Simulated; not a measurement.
# TeNa2Br6, PBE: a self-consistent calculation at fixed positions

Program: an electronic-structure code (development build), plane waves with its own PAW datasets. The cell is a known structure type with other elements put in, at an estimated volume. It was generated, and needn't be a real material.

## Input

Lengths are in Å, energies in eV and positions fractional. Keys for the starting density, mixing and convergence are left out.

```yaml
crystal:
  lattice:
    - [0.0, 7.129726, 0.0]
    - [7.129726, 0.0, 0.0]
    - [3.564863, 3.564863, -5.041522]
  atoms:
    - { symbol: Te, position: [0.0, 0.0, 0.0] }
    - { symbol: Na, position: [0.25, 0.75, 0.5] }
    - { symbol: Na, position: [0.75, 0.25, 0.5] }
    - { symbol: Br, position: [0.25, 0.25, 0.5] }
    - { symbol: Br, position: [0.75, 0.75, 0.5] }
    - { symbol: Br, position: [0.251, 0.251, 0.0] }
    - { symbol: Br, position: [0.251, 0.749, 0.0] }
    - { symbol: Br, position: [0.749, 0.749, 0.0] }
    - { symbol: Br, position: [0.749, 0.251, 0.0] }
kpoints:
  mp_grid: { grid: [3, 3, 4], shift: [0.5, 0.5, 0.5] }
magnetization:
  spin_polarized: false
scf:
  occupations: { method: fermi_dirac, width: 0.0106 }
  lower_state_search: "off"
hamiltonian:
  pseudopotentials: { kind: paw }
  xc: pbe
basis:
  ecutwfc: 420
```

## Result

- Free energy: -26657.8333 eV per cell, -2961.9815 eV per atom (its zero depends on the PAW datasets)
- Energy extrapolated to zero smearing: -26657.8333 eV per cell
- Valence electrons: 76
- k-points at the start of the run: 12
- Spin: not polarised

Electrons near each atom are the smooth valence density's integral over a sphere (radii in Å: Te 1.40, Na 1.40, Br 1.40). The spheres may overlap, only waves up to 11 Å⁻¹ are summed, and the values aren't ionic charges.

| Atom | Electrons |
|---|---|
| Te 1 | 14.23 |
| Na 2 | 8.06 |
| Na 3 | 8.06 |
| Br 4 | 6.16 |
| Br 5 | 6.16 |
| Br 6 | 6.15 |
| Br 7 | 6.15 |
| Br 8 | 6.15 |
| Br 9 | 6.15 |

Long-wave Fourier components of the smooth valence density, as its integral over the cell times exp(-iG·r), in electrons:

| h k l | d, Å | Re | Im |
|---|---|---|---|
| 0 1 0 | 5.821 | 13.2 | 0.00 |
| 0 1 1 | 5.821 | 13.2 | 0.00 |
| 1 0 0 | 5.821 | 13.2 | 0.00 |
| 1 0 1 | 5.821 | 13.2 | 0.00 |
| 0 0 1 | 5.042 | 7.57 | 0.00 |
| 1 1 1 | 5.042 | 7.57 | 0.00 |
| 1 -1 0 | 5.042 | 7.57 | 0.00 |
| 1 1 0 | 3.565 | 16.9 | 0.00 |
| 1 -1 1 | 3.565 | 16.9 | 0.00 |
| 1 -1 -1 | 3.565 | 16.9 | 0.00 |
| 1 1 2 | 3.565 | 16.9 | 0.00 |
| 0 2 1 | 3.565 | 16.9 | 0.00 |
| 2 0 1 | 3.565 | 16.9 | 0.00 |
| 0 1 2 | 3.040 | 9.28 | 0.00 |

This state isn't known to be the ground state.
